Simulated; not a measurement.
# CsHf3O10Ca2, PBE: a self-consistent calculation at fixed positions

Program: an electronic-structure code (development build), plane waves with its own PAW datasets. The cell is a known structure type with other elements put in, then strained and with its atoms displaced. It was generated, and needn't be a real material.

## Input

Lengths are in Å, energies in eV and positions fractional. Keys for the starting density, mixing and convergence are left out.

```yaml
crystal:
  lattice:
    - [3.99749, 0.090228, 0.094738]
    - [0.090228, 3.954319, -0.04044]
    - [0.373812, -0.159564, 15.706608]
  atoms:
    - { symbol: Cs, position: [0.49221, 0.482547, 0.498083] }
    - { symbol: Hf, position: [0.007872, 0.008005, 0.998585] }
    - { symbol: Hf, position: [0.987364, 0.981853, 0.277733] }
    - { symbol: Hf, position: [0.996401, 0.007943, 0.729256] }
    - { symbol: O, position: [0.982645, 0.495842, 0.254417] }
    - { symbol: O, position: [0.482397, 0.010917, 0.257203] }
    - { symbol: O, position: [0.007604, 0.484411, 0.743889] }
    - { symbol: O, position: [0.515641, 0.989704, 0.747146] }
    - { symbol: O, position: [0.01673, 0.981182, 0.127792] }
    - { symbol: O, position: [0.000961, 0.995308, 0.875851] }
    - { symbol: O, position: [0.006047, 0.998539, 0.396365] }
    - { symbol: O, position: [0.021013, 0.001371, 0.609311] }
    - { symbol: Ca, position: [0.496707, 0.499021, 0.149695] }
    - { symbol: Ca, position: [0.495653, 0.48381, 0.854185] }
    - { symbol: O, position: [0.004436, 0.500046, 0.003681] }
    - { symbol: O, position: [0.515369, 0.010109, 0.001821] }
kpoints:
  mp_grid: { grid: [5, 5, 2], shift: [0.5, 0.5, 0.0] }
magnetization:
  spin_polarized: false
scf:
  occupations: { method: fermi_dirac }
  lower_state_search: "off"
hamiltonian:
  pseudopotentials: { kind: paw }
  xc: pbe
basis:
  ecutwfc: 420
```

## Result

- Free energy: -62158.6035 eV per cell, -3884.9127 eV per atom (its zero depends on the PAW datasets)
- Energy extrapolated to zero smearing: -62158.3495 eV per cell
- Valence electrons: 167
- k-points at the start of the run: 26
- Spin: not polarised

Electrons near each atom are the smooth valence density's integral over a sphere (radii in Å: Cs 1.40, Hf 1.40, O 0.95, Ca 1.40). The spheres may overlap, only waves up to 11 Å⁻¹ are summed, and the values aren't ionic charges.

| Atom | Electrons |
|---|---|
| Cs 1 | 6.68 |
| Hf 2 | 25.11 |
| Hf 3 | 24.91 |
| Hf 4 | 25.04 |
| O 5 | 5.75 |
| O 6 | 5.73 |
| O 7 | 5.78 |
| O 8 | 5.75 |
| O 9 | 5.61 |
| O 10 | 5.70 |
| O 11 | 5.61 |
| O 12 | 5.58 |
| Ca 13 | 8.32 |
| Ca 14 | 8.32 |
| O 15 | 5.77 |
| O 16 | 5.75 |

Long-wave Fourier components of the smooth valence density, as its integral over the cell times exp(-iG·r), in electrons:

| h k l | d, Å | Re | Im |
|---|---|---|---|
| 0 0 1 | 15.691 | 30.9 | 0.02 |
| 0 0 2 | 7.845 | -28.4 | 2.43 |
| 0 0 3 | 5.230 | 31.0 | -0.99 |
| 1 0 0 | 3.991 | 62.9 | -0.36 |
| 0 1 0 | 3.951 | 62.7 | -1.20 |
| 0 0 4 | 3.923 | 57.4 | -1.30 |
| 1 0 1 | 3.913 | 10.4 | -0.11 |
| 0 1 -1 | 3.851 | 5.69 | -1.77 |
| 1 0 -1 | 3.824 | 8.68 | -1.16 |
| 0 1 1 | 3.811 | 13.2 | -0.19 |
| 1 0 2 | 3.628 | -17.0 | -1.72 |
| 0 1 -2 | 3.560 | -15.4 | -4.28 |
| 0 1 2 | 3.498 | -15.2 | 0.20 |
| 1 0 -2 | 3.490 | -14.1 | -4.21 |

This state isn't known to be the ground state.
